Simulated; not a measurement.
# Cd4Zr2S6, LDA with spin-orbit coupling: a self-consistent calculation at fixed positions

Program: an electronic-structure code (development build), plane waves with its own PAW datasets. The cell is a known structure type with other elements put in, then strained and with its atoms displaced. It was generated, and needn't be a real material.

## Input

Lengths are in Å, energies in eV and positions fractional. Keys for the starting density, mixing and convergence are left out.

```yaml
crystal:
  lattice:
    - [7.620384, 0.024857, -0.105655]
    - [0.011823, 3.605441, -0.001905]
    - [-1.423042, -0.009354, 9.876511]
  atoms:
    - { symbol: Cd, position: [0.060272, 0.264854, 0.662706] }
    - { symbol: Cd, position: [0.956066, 0.748713, 0.347509] }
    - { symbol: Cd, position: [0.71787, 0.263254, 0.987474] }
    - { symbol: Cd, position: [0.232424, 0.735904, 0.987778] }
    - { symbol: Zr, position: [0.386127, 0.233228, 0.323846] }
    - { symbol: Zr, position: [0.596034, 0.708366, 0.648588] }
    - { symbol: S, position: [0.134079, 0.186227, 0.195807] }
    - { symbol: S, position: [0.856521, 0.763093, 0.789695] }
    - { symbol: S, position: [0.484286, 0.269495, 0.769532] }
    - { symbol: S, position: [0.509621, 0.757982, 0.212804] }
    - { symbol: S, position: [0.669247, 0.26498, 0.509713] }
    - { symbol: S, position: [0.330688, 0.71933, 0.482896] }
kpoints:
  mp_grid: { grid: [3, 5, 2], shift: [0.0, 0.0, 0.0] }
magnetization:
  noncollinear: true
  spin_orbit: true
scf:
  occupations: { method: methfessel_paxton, width: 0.2751 }
hamiltonian:
  pseudopotentials: { kind: paw_fr }
  xc: lda
basis:
  ecutwfc: 420
```

## Result

- Free energy: -45860.3913 eV per cell, -3821.6993 eV per atom (its zero depends on the PAW datasets)
- Energy extrapolated to zero smearing: -45860.3860 eV per cell
- Valence electrons: 140
- k-points at the start of the run: 16
- Spin: spinor wavefunctions, with every site's spin moment under 0.01 μB

Electrons near each atom are the smooth valence density's integral over a sphere (radii in Å: Cd 1.40, Zr 1.40, S 1.32). The spheres may overlap, only waves up to 11 Å⁻¹ are summed, and the values aren't ionic charges.

| Atom | Electrons |
|---|---|
| Cd 1 | 18.52 |
| Cd 2 | 18.54 |
| Cd 3 | 18.56 |
| Cd 4 | 18.56 |
| Zr 5 | 10.67 |
| Zr 6 | 10.79 |
| S 7 | 5.52 |
| S 8 | 5.39 |
| S 9 | 5.51 |
| S 10 | 5.45 |
| S 11 | 5.58 |
| S 12 | 5.55 |

Long-wave Fourier components of the smooth valence density, as its integral over the cell times exp(-iG·r), in electrons:

| h k l | d, Å | Re | Im |
|---|---|---|---|
| 0 0 1 | 9.856 | -0.28 | 2.65 |
| 1 0 0 | 7.527 | 7.94 | -2.99 |
| 1 0 -1 | 6.492 | 1.02 | -0.38 |
| 1 0 1 | 5.577 | -14.6 | -0.33 |
| 0 0 2 | 4.928 | 5.13 | 3.53 |
| 1 0 -2 | 4.454 | -5.85 | -0.11 |
| 1 0 2 | 3.856 | -11.0 | 5.04 |
| 2 0 0 | 3.764 | 0.82 | -11.2 |
| 2 0 -1 | 3.715 | -60.0 | -5.37 |
| 0 1 0 | 3.605 | -4.84 | 0.11 |
| 0 1 -1 | 3.387 | -13.5 | 3.28 |
| 0 1 1 | 3.385 | 14.3 | -6.23 |
| 2 0 1 | 3.346 | -17.6 | -9.81 |
| 0 0 3 | 3.285 | 54.5 | 5.72 |

This state isn't known to be the ground state.
